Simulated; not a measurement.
# Ni2SrSb2, r2SCAN: a self-consistent calculation at fixed positions

Program: an electronic-structure code (development build), plane waves with its own PAW datasets. The cell matches entry 1538260 of the Crystallography Open Database, at 0.990 times its volume per atom.

## Input

Lengths are in Å, energies in eV and positions fractional. Keys for the starting density, mixing and convergence are left out.

```yaml
crystal:
  lattice:
    - [0.0, 4.404989, 0.0]
    - [4.404989, 0.0, 0.0]
    - [2.202494, 2.202494, -5.321366]
  atoms:
    - { symbol: Ni, position: [0.75, 0.25, 0.5] }
    - { symbol: Ni, position: [0.25, 0.75, 0.5] }
    - { symbol: Sr, position: [0.0, 0.0, 0.0] }
    - { symbol: Sb, position: [0.375, 0.375, 0.25] }
    - { symbol: Sb, position: [0.625, 0.625, 0.75] }
kpoints:
  mp_grid: { grid: [5, 5, 4], shift: [0.5, 0.5, 0.5] }
magnetization:
  spin_polarized: false
scf:
  occupations: { method: fermi_dirac }
  lower_state_search: "off"
hamiltonian:
  pseudopotentials: { kind: paw }
  xc: r2scan
basis:
  ecutwfc: 500
```

## Result

- Free energy: -28246.4190 eV per cell, -5649.2838 eV per atom (its zero depends on the PAW datasets)
- Energy extrapolated to zero smearing: -28246.3727 eV per cell
- Valence electrons: 76
- k-points at the start of the run: 30
- Spin: not polarised

Electrons near each atom are the smooth valence density's integral over a sphere (radii in Å: Ni 1.38, Sr 1.40, Sb 1.40). The spheres may overlap, only waves up to 11 Å⁻¹ are summed, and the values aren't ionic charges.

| Atom | Electrons |
|---|---|
| Ni 1 | 17.66 |
| Ni 2 | 17.66 |
| Sr 3 | 8.05 |
| Sb 4 | 13.38 |
| Sb 5 | 13.38 |

Long-wave Fourier components of the smooth valence density, as the integral over the cell of the density times exp(-iG·r), in electrons:

| h k l | d, Å | Re | Im |
|---|---|---|---|
| 0 0 1 | 5.321 | -25.3 | 0.00 |
| 0 1 0 | 4.070 | -9.28 | 0.00 |
| 0 1 1 | 4.070 | -9.28 | 0.00 |
| 1 0 0 | 4.070 | -9.28 | 0.00 |
| 1 0 1 | 4.070 | -9.28 | 0.00 |
| 1 1 1 | 3.115 | -4.76 | 0.00 |
| 1 -1 0 | 3.115 | -4.76 | 0.00 |
| 0 1 2 | 2.763 | 15.8 | 0.00 |
| 0 1 -1 | 2.763 | 15.8 | 0.00 |
| 1 0 2 | 2.763 | 15.8 | 0.00 |
| 1 0 -1 | 2.763 | 15.8 | 0.00 |
| 1 -1 1 | 2.688 | 29.8 | 0.00 |
| 1 -1 -1 | 2.688 | 29.8 | 0.00 |
| 1 1 0 | 2.688 | 29.8 | 0.00 |

This state isn't known to be the ground state. Spin polarisation was switched off, and a magnetic state may lie much lower.
